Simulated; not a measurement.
# F6KRb2Bi, a composed functional: a self-consistent calculation at fixed positions

Program: an electronic-structure code (development build), plane waves with its own PAW datasets. The cell is disordered. It was generated, and needn't be a real material.

## Input

Lengths are in Å, energies in eV and positions fractional. Keys for the starting density, mixing and convergence are left out.

```yaml
crystal:
  lattice:
    - [6.241338, -0.464027, -0.040851]
    - [-0.523811, 4.776443, 0.395731]
    - [0.091416, -0.667378, 7.608116]
  atoms:
    - { symbol: F, position: [0.081379, 0.9099, 0.808235] }
    - { symbol: F, position: [0.196282, 0.971201, 0.02177] }
    - { symbol: F, position: [0.525774, 0.735211, 0.488429] }
    - { symbol: F, position: [0.817264, 0.737939, 0.888934] }
    - { symbol: F, position: [0.600851, 0.751615, 0.095196] }
    - { symbol: F, position: [0.914336, 0.482008, 0.169934] }
    - { symbol: K, position: [0.068169, 0.595443, 0.505582] }
    - { symbol: Rb, position: [0.488081, 0.22412, 0.284957] }
    - { symbol: Rb, position: [0.604179, 0.184877, 0.782693] }
    - { symbol: Bi, position: [0.177686, 0.485234, 0.939703] }
kpoints:
  mp_grid: { grid: [3, 4, 3], shift: [0.0, 0.5, 0.5] }
magnetization:
  spin_polarized: false
scf:
  occupations: { method: fermi_dirac, width: 0.0842 }
  lower_state_search: "off"
hamiltonian:
  pseudopotentials: { kind: paw }
  xc: { exchange: r2scan, correlation: pbesol }
basis:
  ecutwfc: 500
```

## Result

- Free energy: -25407.6424 eV per cell, -2540.7642 eV per atom (its zero depends on the PAW datasets)
- Energy extrapolated to zero smearing: -25407.5916 eV per cell
- Valence electrons: 84
- k-points at the start of the run: 18
- Spin: not polarised

Electrons near each atom are the smooth valence density's integral over a sphere (radii in Å: F 0.96, K 1.40, Rb 1.40, Bi 1.40). The spheres may overlap, only waves up to 11 Å⁻¹ are summed, and the values aren't ionic charges.

| Atom | Electrons |
|---|---|
| F 1 | 6.72 |
| F 2 | 6.73 |
| F 3 | 6.69 |
| F 4 | 6.63 |
| F 5 | 6.62 |
| F 6 | 6.65 |
| K 7 | 7.81 |
| Rb 8 | 7.47 |
| Rb 9 | 7.46 |
| Bi 10 | 12.35 |

Long-wave Fourier components of the smooth valence density, as its integral over the cell times exp(-iG·r), in electrons:

| h k l | d, Å | Re | Im |
|---|---|---|---|
| 0 0 1 | 7.637 | 20.8 | 4.47 |
| 1 0 0 | 6.153 | 3.65 | -5.09 |
| 1 0 1 | 4.818 | 12.8 | 4.22 |
| 1 0 -1 | 4.766 | 6.66 | -12.9 |
| 0 1 0 | 4.740 | -8.55 | 14.6 |
| 1 -1 0 | 4.138 | -6.18 | -6.12 |
| 0 1 -1 | 4.035 | 5.25 | -5.39 |
| 0 1 1 | 4.021 | -2.23 | 7.91 |
| 0 0 2 | 3.819 | 10.4 | 8.77 |
| 1 -1 1 | 3.655 | 8.02 | -0.12 |
| 1 -1 -1 | 3.622 | 5.36 | -6.75 |
| 1 1 0 | 3.463 | -13.1 | 4.71 |
| 1 0 2 | 3.261 | 8.09 | -8.49 |
| 1 0 -2 | 3.229 | -1.53 | -14.7 |

This state isn't known to be the ground state.
